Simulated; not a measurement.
# Ge2Se4, r2SCAN0: a self-consistent calculation at fixed positions

Program: an electronic-structure code (development build), plane waves with its own PAW datasets. The cell is strained, with displaced atoms. It was generated, and needn't be a real material.

## Input

Lengths are in Å, energies in eV and positions fractional. Keys for the starting density, mixing and convergence are left out.

```yaml
crystal:
  lattice:
    - [0.084992, 5.625519, -0.130197]
    - [5.292679, 0.084992, -0.055752]
    - [2.739135, 2.97272, -5.199163]
  atoms:
    - { symbol: Ge, position: [0.519281, 0.469936, 0.982052] }
    - { symbol: Se, position: [0.395057, 0.886894, 0.755461] }
    - { symbol: Se, position: [0.0499, 0.114748, 0.29295] }
    - { symbol: Se, position: [0.867084, 0.379853, 0.76701] }
    - { symbol: Se, position: [0.63059, 0.698275, 0.266118] }
    - { symbol: Ge, position: [0.259546, 0.738074, 0.484918] }
kpoints:
  mp_grid: { grid: [2, 2, 2], shift: [0, 0, 0] }
magnetization:
  spin_polarized: false
scf:
  occupations: { method: cold, width: 0.0176 }
hamiltonian:
  pseudopotentials: { kind: paw }
  xc: r2scan0
basis:
  ecutwfc: 500
```

## Result

The hybrid ran on the mesh above. Its free energy and density were then corrected to a 4×4×4 mesh, by adding the change that an r2SCAN run showed between the two meshes.

- Free energy: -30511.6558 eV per cell, -5085.2760 eV per atom (its zero depends on the PAW datasets)
- Valence electrons: 92
- k-points at the start of the run: 8
- Spin: not polarised

Electrons near each atom are the smooth valence density's integral over a sphere (radii in Å: Ge 1.40, Se 1.40). The spheres may overlap, only waves up to 11 Å⁻¹ are summed, and the values aren't ionic charges.

| Atom | Electrons |
|---|---|
| Ge 1 | 13.32 |
| Se 2 | 14.98 |
| Se 3 | 14.92 |
| Se 4 | 15.50 |
| Se 5 | 15.35 |
| Ge 6 | 13.56 |

Long-wave Fourier components of the smooth valence density, as the integral over the cell of the density times exp(-iG·r), in electrons:

| h k l | d, Å | Re | Im |
|---|---|---|---|
| 0 0 1 | 5.101 | -3.14 | 0.70 |
| 1 0 1 | 5.020 | -9.90 | 7.80 |
| 1 0 0 | 4.830 | -10.3 | -2.78 |
| 0 1 1 | 4.734 | -7.49 | -19.5 |
| 0 1 0 | 4.660 | -5.96 | 12.8 |
| 1 1 1 | 3.912 | 2.09 | 0.56 |
| 1 -1 0 | 3.794 | -2.50 | 7.83 |
| 1 1 2 | 3.176 | 31.7 | 46.7 |
| 1 -1 1 | 3.070 | 23.0 | -45.8 |
| 1 1 0 | 3.037 | 17.8 | -40.2 |
| 1 -1 -1 | 3.020 | 3.87 | 33.5 |
| 1 0 2 | 2.970 | -9.40 | -11.8 |
| 0 1 2 | 2.886 | -12.3 | 3.71 |
| 1 0 -1 | 2.852 | -12.0 | 15.6 |

This state isn't known to be the ground state.
